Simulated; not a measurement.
# Ti4Os4, a composed functional: a self-consistent calculation at fixed positions

Program: an electronic-structure code (development build), plane waves with its own PAW datasets. The cell is strained, with displaced atoms. It was generated, and needn't be a real material.

## Input

Lengths are in Å, energies in eV and positions fractional. Keys for the starting density, mixing and convergence are left out.

```yaml
crystal:
  lattice:
    - [6.179625, 3.011167, -0.293779]
    - [-0.056525, 6.135384, -0.116644]
    - [-0.117729, -0.058322, 3.001332]
  atoms:
    - { symbol: Ti, position: [0.262093, 0.128489, 0.459025] }
    - { symbol: Ti, position: [0.23384, 0.621965, 0.452195] }
    - { symbol: Ti, position: [0.761079, 0.381097, 0.456033] }
    - { symbol: Ti, position: [0.740264, 0.895184, 0.532835] }
    - { symbol: Os, position: [0.996232, 0.988452, 0.972791] }
    - { symbol: Os, position: [0.992978, 0.505828, 0.993103] }
    - { symbol: Os, position: [0.512596, 0.255448, 0.045868] }
    - { symbol: Os, position: [0.496133, 0.756121, 0.098415] }
kpoints:
  mp_grid: { grid: [3, 3, 6], shift: [0.0, 0.0, 0.5] }
magnetization:
  spin_polarized: false
scf:
  occupations: { method: fermi_dirac, width: 0.0646 }
  lower_state_search: "off"
hamiltonian:
  pseudopotentials: { kind: paw }
  xc: { exchange: r2scan, correlation: pbe }
basis:
  ecutwfc: 500
```

## Result

- Free energy: -55603.0114 eV per cell, -6950.3764 eV per atom (its zero depends on the PAW datasets)
- Energy extrapolated to zero smearing: -55603.0001 eV per cell
- Valence electrons: 112
- k-points at the start of the run: 27
- Spin: not polarised

Electrons near each atom are the smooth valence density's integral over a sphere (radii in Å: Ti 1.40, Os 1.40). The spheres may overlap, only waves up to 11 Å⁻¹ are summed, and the values aren't ionic charges.

| Atom | Electrons |
|---|---|
| Ti 1 | 11.36 |
| Ti 2 | 11.48 |
| Ti 3 | 11.57 |
| Ti 4 | 11.63 |
| Os 5 | 15.12 |
| Os 6 | 15.17 |
| Os 7 | 15.17 |
| Os 8 | 15.12 |

Long-wave Fourier components of the smooth valence density, as its integral over the cell times exp(-iG·r), in electrons:

| h k l | d, Å | Re | Im |
|---|---|---|---|
| 1 0 0 | 6.193 | 0.38 | 1.76 |
| 0 1 0 | 5.540 | 0.33 | 0.51 |
| 1 1 0 | 5.450 | -0.63 | 2.36 |
| 1 -1 0 | 3.458 | -3.26 | -0.98 |
| 2 1 0 | 3.392 | 0.94 | 2.12 |
| 2 0 0 | 3.096 | 7.99 | -0.02 |
| 1 2 0 | 3.066 | 7.78 | 1.82 |
| 0 0 1 | 2.993 | 5.95 | -10.6 |
| 1 0 -1 | 2.781 | 4.89 | -7.97 |
| 0 2 0 | 2.770 | 2.13 | 1.65 |
| 2 2 0 | 2.725 | -2.56 | 3.67 |
| 1 1 -1 | 2.704 | 6.52 | 2.13 |
| 0 1 -1 | 2.634 | -0.80 | -3.26 |
| 0 1 1 | 2.632 | -0.15 | 3.80 |

This state isn't known to be the ground state.
